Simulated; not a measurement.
# IP2Ni2, B3LYP5: a self-consistent calculation at fixed positions

Program: an electronic-structure code (development build), plane waves with its own PAW datasets. The cell is a known structure type with other elements put in, at an estimated volume. It was generated, and needn't be a real material.

## Input

Lengths are in Å, energies in eV and positions fractional. Keys for the starting density, mixing and convergence are left out.

```yaml
crystal:
  lattice:
    - [0.0, 4.300211, 0.0]
    - [4.300211, 0.0, 0.0]
    - [2.150106, 2.150106, -5.256448]
  atoms:
    - { symbol: I, position: [0.0, 0.0, 0.0] }
    - { symbol: P, position: [0.3828, 0.3828, 0.2344] }
    - { symbol: P, position: [0.6172, 0.6172, 0.7656] }
    - { symbol: Ni, position: [0.75, 0.25, 0.5] }
    - { symbol: Ni, position: [0.25, 0.75, 0.5] }
kpoints:
  mp_grid: { grid: [3, 3, 2], shift: [0, 0, 0] }
magnetization:
  spin_polarized: false
scf:
  occupations: { method: fermi_dirac }
hamiltonian:
  pseudopotentials: { kind: paw }
  xc: b3lyp5
basis:
  ecutwfc: 420
```

## Result

The hybrid ran on the mesh above. Its free energy and density were then corrected to a 5×5×4 mesh, by adding the change that a BLYP run showed between the two meshes.

- Free energy: -20721.5372 eV per cell, -4144.3074 eV per atom (its zero depends on the PAW datasets)
- Valence electrons: 63
- k-points at the start of the run: 8
- Spin: not polarised

Electrons near each atom are the smooth valence density's integral over a sphere (radii in Å: I 1.40, P 1.39, Ni 1.38). The spheres may overlap, only waves up to 11 Å⁻¹ are summed, and the values aren't ionic charges.

| Atom | Electrons |
|---|---|
| I 1 | 15.03 |
| P 2 | 4.28 |
| P 3 | 4.28 |
| Ni 4 | 17.33 |
| Ni 5 | 17.33 |

Long-wave Fourier components of the smooth valence density, as its integral over the cell times exp(-iG·r), in electrons:

| h k l | d, Å | Re | Im |
|---|---|---|---|
| 0 0 1 | 5.256 | -17.9 | 0.00 |
| 0 1 0 | 3.980 | 8.32 | 0.00 |
| 0 1 1 | 3.980 | 8.31 | 0.00 |
| 1 0 0 | 3.980 | 8.32 | 0.00 |
| 1 0 1 | 3.980 | 8.31 | 0.00 |
| 1 -1 0 | 3.041 | -13.8 | 0.00 |
| 1 1 1 | 3.041 | -13.8 | 0.00 |
| 0 1 2 | 2.716 | 10.9 | 0.00 |
| 0 1 -1 | 2.716 | 10.9 | 0.00 |
| 1 0 2 | 2.716 | 10.9 | 0.00 |
| 1 0 -1 | 2.716 | 10.9 | 0.00 |
| 1 -1 1 | 2.632 | 34.7 | 0.00 |
| 1 -1 -1 | 2.632 | 34.7 | 0.00 |
| 1 1 0 | 2.632 | 34.7 | 0.00 |

This state isn't known to be the ground state.
